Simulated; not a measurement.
# Ta3N3, r2SCAN: a self-consistent calculation at fixed positions

Program: an electronic-structure code (development build), plane waves with its own PAW datasets. The cell matches entry 1539256 of the Crystallography Open Database, at 0.981 times its volume per atom.

## Input

Lengths are in Å, energies in eV and positions fractional. Keys for the starting density, mixing and convergence are left out.

```yaml
crystal:
  lattice:
    - [5.15150814, 0.0, 0.0]
    - [-2.57575407, 4.46133521, 0.0]
    - [0.0, 0.0, 2.88921614]
  atoms:
    - { symbol: Ta, position: [0.0, 0.0, 0.0] }
    - { symbol: "N", position: [0.5, 0.0, 0.0] }
    - { symbol: "N", position: [0.5, 0.5, 0.0] }
    - { symbol: "N", position: [0.0, 0.5, 0.0] }
    - { symbol: Ta, position: [0.3333, 0.6667, 0.5] }
    - { symbol: Ta, position: [0.6666, 0.3333, 0.5] }
kpoints:
  mp_grid: { grid: [4, 4, 6], shift: [0.0, 0.0, 0.0] }
magnetization:
  spin_polarized: false
scf:
  occupations: { method: fermi_dirac }
  lower_state_search: "off"
hamiltonian:
  pseudopotentials: { kind: paw }
  xc: r2scan
basis:
  ecutwfc: 500
```

## Result

- Free energy: -30992.5405 eV per cell, -5165.4234 eV per atom (its zero depends on the PAW datasets)
- Energy extrapolated to zero smearing: -30992.5190 eV per cell
- Valence electrons: 54
- k-points at the start of the run: 28
- Spin: not polarised

Electrons near each atom are the smooth valence density's integral over a sphere (radii in Å: Ta 1.40, N 1.02). The spheres may overlap, only waves up to 11 Å⁻¹ are summed, and the values aren't ionic charges.

| Atom | Electrons |
|---|---|
| Ta 1 | 11.03 |
| N 2 | 5.24 |
| N 3 | 5.24 |
| N 4 | 5.24 |
| Ta 5 | 12.01 |
| Ta 6 | 12.01 |

Long-wave Fourier components of the smooth valence density, as its integral over the cell times exp(-iG·r), in electrons:

| h k l | d, Å | Re | Im |
|---|---|---|---|
| 1 0 0 | 4.461 | -4.13 | 0.00 |
| 1 -1 0 | 4.461 | -4.13 | 0.00 |
| 0 1 0 | 4.461 | -4.12 | 0.00 |
| 0 0 1 | 2.889 | 3.41 | 0.00 |
| 2 -1 0 | 2.576 | 13.2 | 0.01 |
| 1 1 0 | 2.576 | 13.2 | 0.00 |
| 1 -2 0 | 2.576 | 13.2 | 0.00 |
| 1 0 1 | 2.425 | 6.73 | 0.00 |
| 1 0 -1 | 2.425 | 6.73 | 0.00 |
| 1 -1 1 | 2.425 | 6.73 | 0.00 |
| 1 -1 -1 | 2.425 | 6.73 | 0.00 |
| 0 1 1 | 2.425 | 6.73 | 0.00 |
| 0 1 -1 | 2.425 | 6.73 | 0.00 |
| 2 0 0 | 2.231 | 7.64 | 0.00 |

This state isn't known to be the ground state.
